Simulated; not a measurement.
# K2NaF6Mo, r2SCAN: a self-consistent calculation at fixed positions

Program: an electronic-structure code (development build), plane waves with its own PAW datasets. The cell is disordered. It was generated, and needn't be a real material.

## Input

Lengths are in Å, energies in eV and positions fractional. Keys for the starting density, mixing and convergence are left out.

```yaml
crystal:
  lattice:
    - [6.404776, -2.371931, 1.234471]
    - [-0.482496, 6.010316, 0.752348]
    - [0.87441, 0.479538, 4.63167]
  atoms:
    - { symbol: K, position: [0.085486, 0.143521, 0.093862] }
    - { symbol: K, position: [0.10186, 0.714271, 0.703949] }
    - { symbol: Na, position: [0.697078, 0.953527, 0.816532] }
    - { symbol: F, position: [0.795567, 0.521129, 0.428069] }
    - { symbol: F, position: [0.498951, 0.254025, 0.734923] }
    - { symbol: F, position: [0.76119, 0.269282, 0.167608] }
    - { symbol: F, position: [0.703607, 0.336323, 0.8548] }
    - { symbol: F, position: [0.521248, 0.077239, 0.514062] }
    - { symbol: F, position: [0.473927, 0.054931, 0.195321] }
    - { symbol: Mo, position: [0.50731, 0.428118, 0.258979] }
kpoints:
  mp_grid: { grid: [3, 4, 4], shift: [0.0, 0.5, 0.0] }
magnetization:
  spin_polarized: false
scf:
  occupations: { method: fermi_dirac, width: 0.0806 }
  lower_state_search: "off"
hamiltonian:
  pseudopotentials: { kind: paw }
  xc: r2scan
basis:
  ecutwfc: 500
```

## Result

- Free energy: -14379.1621 eV per cell, -1437.9162 eV per atom (its zero depends on the PAW datasets)
- Energy extrapolated to zero smearing: -14379.0372 eV per cell
- Valence electrons: 83
- k-points at the start of the run: 24
- Spin: not polarised

Electrons near each atom are the smooth valence density's integral over a sphere (radii in Å: K 1.40, Na 1.40, F 0.96, Mo 1.40). The spheres may overlap, only waves up to 11 Å⁻¹ are summed, and the values aren't ionic charges.

| Atom | Electrons |
|---|---|
| K 1 | 7.88 |
| K 2 | 7.88 |
| Na 3 | 8.32 |
| F 4 | 6.71 |
| F 5 | 6.77 |
| F 6 | 6.80 |
| F 7 | 6.78 |
| F 8 | 6.82 |
| F 9 | 6.81 |
| Mo 10 | 12.19 |

Long-wave Fourier components of the smooth valence density, as the integral over the cell of the density times exp(-iG·r), in electrons:

| h k l | d, Å | Re | Im |
|---|---|---|---|
| 1 0 0 | 5.763 | -21.1 | 18.8 |
| 1 -1 0 | 5.373 | -12.8 | -23.1 |
| 0 1 0 | 5.192 | 1.31 | -23.8 |
| 1 0 1 | 4.410 | 3.12 | 7.71 |
| 0 0 1 | 4.179 | 2.53 | -3.00 |
| 0 1 1 | 4.085 | -4.41 | -1.40 |
| 1 1 1 | 3.397 | -7.92 | -8.47 |
| 1 -1 1 | 3.326 | 2.19 | 2.04 |
| 2 -1 0 | 3.290 | 6.26 | 0.22 |
| 1 -1 -1 | 3.272 | 6.13 | 17.1 |
| 1 1 0 | 3.166 | 4.33 | 10.2 |
| 2 0 1 | 3.074 | 5.35 | -14.4 |
| 2 -1 1 | 2.985 | -2.17 | -13.1 |
| 1 -2 0 | 2.970 | 0.59 | 13.1 |

This state isn't known to be the ground state.
